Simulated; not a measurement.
# Ce4Rh4Bi4, PBE: a self-consistent calculation at fixed positions

Program: an electronic-structure code (development build), plane waves with its own PAW datasets. The cell is disordered. It was generated, and needn't be a real material.

## Input

Lengths are in Å, energies in eV and positions fractional. Keys for the starting density, mixing and convergence are left out.

```yaml
crystal:
  lattice:
    - [6.433777, -0.78511, 0.420804]
    - [0.905355, 7.336766, 0.954127]
    - [-0.012642, -0.56091, 6.445329]
  atoms:
    - { symbol: Ce, position: [0.98448, 0.61473, 0.743367] }
    - { symbol: Ce, position: [0.201541, 0.284343, 0.351528] }
    - { symbol: Ce, position: [0.548119, 0.869736, 0.829274] }
    - { symbol: Ce, position: [0.11485, 0.132311, 0.87225] }
    - { symbol: Rh, position: [0.25106, 0.886804, 0.476737] }
    - { symbol: Rh, position: [0.826185, 0.050643, 0.294725] }
    - { symbol: Rh, position: [0.597775, 0.751309, 0.284298] }
    - { symbol: Rh, position: [0.436306, 0.530503, 0.615396] }
    - { symbol: Bi, position: [0.07345, 0.679541, 0.199642] }
    - { symbol: Bi, position: [0.496601, 0.487783, 0.028664] }
    - { symbol: Bi, position: [0.687744, 0.261295, 0.746795] }
    - { symbol: Bi, position: [0.746147, 0.40823, 0.348057] }
kpoints:
  mp_grid: { grid: [3, 3, 3], shift: [0.5, 0.0, 0.5] }
magnetization:
  spin_polarized: false
scf:
  occupations: { method: methfessel_paxton, width: 0.1379 }
  lower_state_search: "off"
hamiltonian:
  pseudopotentials: { kind: paw }
  xc: pbe
basis:
  ecutwfc: 420
```

## Result

- Free energy: -101498.1770 eV per cell, -8458.1814 eV per atom (its zero depends on the PAW datasets)
- Energy extrapolated to zero smearing: -101498.1877 eV per cell
- Valence electrons: 176
- k-points at the start of the run: 14
- Spin: not polarised

Electrons near each atom are the smooth valence density's integral over a sphere (radii in Å: Ce 1.40, Rh 1.40, Bi 1.40). The spheres may overlap, only waves up to 11 Å⁻¹ are summed, and the values aren't ionic charges.

| Atom | Electrons |
|---|---|
| Ce 1 | 9.36 |
| Ce 2 | 9.43 |
| Ce 3 | 9.37 |
| Ce 4 | 9.34 |
| Rh 5 | 16.08 |
| Rh 6 | 15.99 |
| Rh 7 | 16.18 |
| Rh 8 | 16.30 |
| Bi 9 | 12.94 |
| Bi 10 | 13.17 |
| Bi 11 | 13.14 |
| Bi 12 | 13.16 |

Long-wave Fourier components of the smooth valence density, as its integral over the cell times exp(-iG·r), in electrons:

| h k l | d, Å | Re | Im |
|---|---|---|---|
| 0 1 0 | 7.447 | -15.5 | 11.3 |
| 1 0 0 | 6.478 | -15.8 | 8.17 |
| 0 0 1 | 6.447 | -20.2 | -16.8 |
| 0 1 1 | 4.977 | 9.11 | -9.68 |
| 1 1 0 | 4.903 | 32.6 | -10.8 |
| 1 -1 0 | 4.872 | 4.84 | 6.70 |
| 0 1 -1 | 4.777 | -16.2 | 2.48 |
| 1 0 1 | 4.745 | 11.8 | -5.39 |
| 1 0 -1 | 4.412 | -8.70 | 17.5 |
| 1 1 1 | 4.067 | -12.5 | 14.1 |
| 1 -1 1 | 3.939 | 18.5 | -4.22 |
| 1 -1 -1 | 3.836 | -0.89 | 9.11 |
| 1 1 -1 | 3.757 | -8.84 | 6.61 |
| 0 2 0 | 3.724 | 3.02 | 1.10 |

This state isn't known to be the ground state.
